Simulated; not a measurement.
# Tl6C6, a composed functional: a self-consistent calculation at fixed positions

Program: an electronic-structure code (development build), plane waves with its own PAW datasets. The cell is a slab in vacuum. It was generated, and needn't be a real material.

## Input

Lengths are in Å, energies in eV and positions fractional. Keys for the starting density, mixing and convergence are left out.

```yaml
crystal:
  lattice:
    - [3.832396, 0.0, 0.0]
    - [0.035102, -6.361122, 0.0]
    - [0.0, 0.0, 23.84597524]
  atoms:
    - { symbol: Tl, position: [0.252911, 0.008071, 0.38633492] }
    - { symbol: Tl, position: [0.74326, 0.508512, 0.49781544] }
    - { symbol: Tl, position: [0.247908, 0.012687, 0.61233219] }
    - { symbol: Tl, position: [0.244517, 0.498467, 0.3847647] }
    - { symbol: Tl, position: [0.743021, 0.002164, 0.50060646] }
    - { symbol: Tl, position: [0.24085, 0.502943, 0.61377368] }
    - { symbol: C, position: [0.750981, 0.255991, 0.41459892] }
    - { symbol: C, position: [0.246885, 0.753744, 0.53089344] }
    - { symbol: C, position: [0.745384, 0.261116, 0.64354572] }
    - { symbol: C, position: [0.755219, 0.254156, 0.35645428] }
    - { symbol: C, position: [0.246883, 0.750988, 0.46976512] }
    - { symbol: C, position: [0.749449, 0.25477, 0.58359003] }
kpoints:
  mp_grid: { grid: [5, 3, 1], shift: [0.0, 0.5, 0.0] }
magnetization:
  spin_polarized: false
scf:
  occupations: { method: fermi_dirac, width: 0.042 }
  lower_state_search: "off"
hamiltonian:
  pseudopotentials: { kind: paw }
  xc:
    exchange: { pbe: { weight: 1.0, kappa: 0.646, mu: 0.1682 } }
    correlation: lda
efield:
  axis: 3
  dipole_correction: true
basis:
  ecutwfc: 420
```

## Result

- Free energy: -70192.7038 eV per cell, -5849.3920 eV per atom (its zero depends on the PAW datasets)
- Energy extrapolated to zero smearing: -70192.6890 eV per cell
- Valence electrons: 102
- k-points at the start of the run: 8
- Spin: not polarised

Electrons near each atom are the smooth valence density's integral over a sphere (radii in Å: Tl 1.40, C 1.06). The spheres may overlap, only waves up to 11 Å⁻¹ are summed, and the values aren't ionic charges.

| Atom | Electrons |
|---|---|
| Tl 1 | 11.35 |
| Tl 2 | 11.40 |
| Tl 3 | 11.36 |
| Tl 4 | 11.35 |
| Tl 5 | 11.41 |
| Tl 6 | 11.34 |
| C 7 | 4.03 |
| C 8 | 3.88 |
| C 9 | 3.79 |
| C 10 | 3.89 |
| C 11 | 3.87 |
| C 12 | 3.95 |

Long-wave Fourier components of the smooth valence density, as its integral over the cell times exp(-iG·r), in electrons:

| h k l | d, Å | Re | Im |
|---|---|---|---|
| 0 0 1 | 23.846 | -84.0 | -0.32 |
| 0 0 2 | 11.923 | 40.8 | 0.32 |
| 0 0 3 | 7.949 | 2.71 | 0.02 |
| 0 1 0 | 6.361 | -0.49 | -7.94 |
| 0 1 1 | 6.146 | 0.14 | 4.07 |
| 0 1 -1 | 6.146 | 0.23 | 3.89 |
| 0 0 4 | 5.962 | -24.7 | -0.42 |
| 0 1 2 | 5.612 | 0.52 | 4.72 |
| 0 1 -2 | 5.612 | 0.42 | 5.22 |
| 0 1 3 | 4.966 | -0.88 | -12.1 |
| 0 1 -3 | 4.966 | -0.90 | -13.1 |
| 0 0 5 | 4.769 | 19.2 | 0.50 |
| 0 1 4 | 4.350 | 0.58 | 13.7 |
| 0 1 -4 | 4.350 | 0.80 | 15.1 |

This state isn't known to be the ground state.
